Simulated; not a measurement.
# Fe2Al4O8, PBEsol: a self-consistent calculation at fixed positions

Program: an electronic-structure code (development build), plane waves with its own PAW datasets. The cell is strained, with displaced atoms. It was generated, and needn't be a real material.

## Input

Lengths are in Å, energies in eV and positions fractional. Keys for the starting density, mixing and convergence are left out.

```yaml
crystal:
  lattice:
    - [-0.022667, 3.940854, 3.97568]
    - [3.779758, -0.011442, 3.964455]
    - [3.857666, 4.007537, -0.08935]
  atoms:
    - { symbol: Fe, position: [0.11995, 0.118773, 0.140042] }
    - { symbol: Fe, position: [0.875131, 0.881764, 0.8551] }
    - { symbol: Al, position: [0.521367, 0.492597, 0.496664] }
    - { symbol: Al, position: [0.019705, 0.492547, 0.494373] }
    - { symbol: Al, position: [0.507236, 0.49061, 0.997914] }
    - { symbol: Al, position: [0.492443, 0.988982, 0.503371] }
    - { symbol: O, position: [0.277786, 0.263902, 0.2522] }
    - { symbol: O, position: [0.291803, 0.742548, 0.729551] }
    - { symbol: O, position: [0.26466, 0.274722, 0.694527] }
    - { symbol: O, position: [0.725946, 0.283342, 0.74391] }
    - { symbol: O, position: [0.71634, 0.261947, 0.256965] }
    - { symbol: O, position: [0.746944, 0.731028, 0.724589] }
    - { symbol: O, position: [0.259264, 0.736377, 0.244541] }
    - { symbol: O, position: [0.741789, 0.735058, 0.289919] }
kpoints:
  mp_grid: { grid: [4, 4, 4], shift: [0.0, 0.0, 0.0] }
magnetization:
  spin_polarized: false
scf:
  occupations: { method: fermi_dirac }
  lower_state_search: "off"
hamiltonian:
  pseudopotentials: { kind: paw }
  xc: pbesol
total_charge: 1
basis:
  ecutwfc: 420
```

## Result

- Free energy: -15503.3668 eV per cell, -1107.3833 eV per atom (its zero depends on the PAW datasets)
- Energy extrapolated to zero smearing: -15503.1515 eV per cell
- Valence electrons: 91
- k-points at the start of the run: 36
- Spin: not polarised

Electrons near each atom are the smooth valence density's integral over a sphere (radii in Å: Fe 1.40, Al 1.40, O 0.95). The spheres may overlap, only waves up to 11 Å⁻¹ are summed, and the values aren't ionic charges.

| Atom | Electrons |
|---|---|
| Fe 1 | 16.64 |
| Fe 2 | 16.39 |
| Al 3 | 4.37 |
| Al 4 | 4.40 |
| Al 5 | 4.33 |
| Al 6 | 4.51 |
| O 7 | 5.90 |
| O 8 | 5.88 |
| O 9 | 5.86 |
| O 10 | 5.91 |
| O 11 | 5.87 |
| O 12 | 5.88 |
| O 13 | 5.86 |
| O 14 | 5.85 |

Long-wave Fourier components of the smooth valence density, as its integral over the cell times exp(-iG·r), in electrons:

| h k l | d, Å | Re | Im |
|---|---|---|---|
| 0 0 1 | 4.638 | 9.00 | -0.01 |
| 1 0 0 | 4.536 | 11.2 | 0.42 |
| 0 1 0 | 4.516 | 12.4 | 0.00 |
| 1 1 1 | 4.502 | -11.7 | -0.33 |
| 1 1 0 | 4.013 | 1.70 | 0.48 |
| 1 0 1 | 3.979 | -2.48 | -0.38 |
| 0 1 1 | 3.829 | -1.67 | -1.25 |
| 0 1 -1 | 2.853 | 22.7 | 0.08 |
| 1 0 -1 | 2.806 | 22.5 | -0.02 |
| 2 1 1 | 2.799 | -22.8 | -2.32 |
| 1 1 2 | 2.778 | -22.5 | -0.81 |
| 1 -1 0 | 2.740 | 22.2 | -1.18 |
| 1 2 1 | 2.736 | -22.4 | -0.32 |
| 1 1 -1 | 2.441 | 17.0 | -0.10 |

This state isn't known to be the ground state.
